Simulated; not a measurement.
# Ag2Ga2Se4, r2SCAN: a self-consistent calculation at fixed positions

Program: an electronic-structure code (development build), plane waves with its own PAW datasets. The cell matches entry 1509352 of the Crystallography Open Database, at 1.024 times its volume per atom.

## Input

Lengths are in Å, energies in eV and positions fractional. Keys for the starting density, mixing and convergence are left out.

```yaml
crystal:
  lattice:
    - [0.0, 6.040659, 0.0]
    - [6.040659, 0.0, 0.0]
    - [3.020329, 3.020329, -5.485597]
  atoms:
    - { symbol: Ag, position: [0.0, 0.0, 0.0] }
    - { symbol: Ag, position: [0.75, 0.25, 0.5] }
    - { symbol: Ga, position: [0.5, 0.5, 0.0] }
    - { symbol: Ga, position: [0.25, 0.75, 0.5] }
    - { symbol: Se, position: [0.375, 0.4133, 0.75] }
    - { symbol: Se, position: [0.5867, 0.125, 0.25] }
    - { symbol: Se, position: [0.875, 0.8367, 0.75] }
    - { symbol: Se, position: [0.1633, 0.625, 0.25] }
kpoints:
  mp_grid: { grid: [4, 4, 4], shift: [0.0, 0.0, 0.0] }
magnetization:
  spin_polarized: false
scf:
  occupations: { method: fermi_dirac }
  lower_state_search: "off"
hamiltonian:
  pseudopotentials: { kind: paw }
  xc: r2scan
basis:
  ecutwfc: 500
```

## Result

- Free energy: -44705.2433 eV per cell, -5588.1554 eV per atom (its zero depends on the PAW datasets)
- Energy extrapolated to zero smearing: -44705.2428 eV per cell
- Valence electrons: 128
- k-points at the start of the run: 13
- Spin: not polarised

Electrons near each atom are the smooth valence density's integral over a sphere (radii in Å: Ag 1.40, Ga 1.40, Se 1.40). The spheres may overlap, only waves up to 11 Å⁻¹ are summed, and the values aren't ionic charges.

| Atom | Electrons |
|---|---|
| Ag 1 | 18.03 |
| Ag 2 | 18.03 |
| Ga 3 | 12.14 |
| Ga 4 | 12.14 |
| Se 5 | 15.14 |
| Se 6 | 15.14 |
| Se 7 | 15.14 |
| Se 8 | 15.14 |

Long-wave Fourier components of the smooth valence density, as its integral over the cell times exp(-iG·r), in electrons:

| h k l | d, Å | Re | Im |
|---|---|---|---|
| 0 1 1 | 5.292 | 0.57 | 0.57 |
| 1 0 1 | 5.292 | 0.57 | -0.57 |
| 0 1 0 | 5.292 | 0.57 | -0.57 |
| 1 0 0 | 5.292 | 0.57 | 0.57 |
| 1 1 2 | 3.370 | 46.4 | -45.4 |
| 1 -1 1 | 3.370 | 46.4 | 45.4 |
| 1 -1 -1 | 3.370 | 46.4 | -45.4 |
| 1 1 0 | 3.370 | 46.4 | 45.4 |
| 0 1 2 | 3.128 | 7.68 | -7.68 |
| 1 0 2 | 3.128 | 7.68 | 7.68 |
| 0 1 -1 | 3.128 | 7.68 | 7.68 |
| 1 0 -1 | 3.128 | 7.68 | -7.68 |
| 0 2 1 | 3.020 | 2.31 | 0.00 |
| 2 0 1 | 3.020 | 2.31 | 0.00 |

This state isn't known to be the ground state.
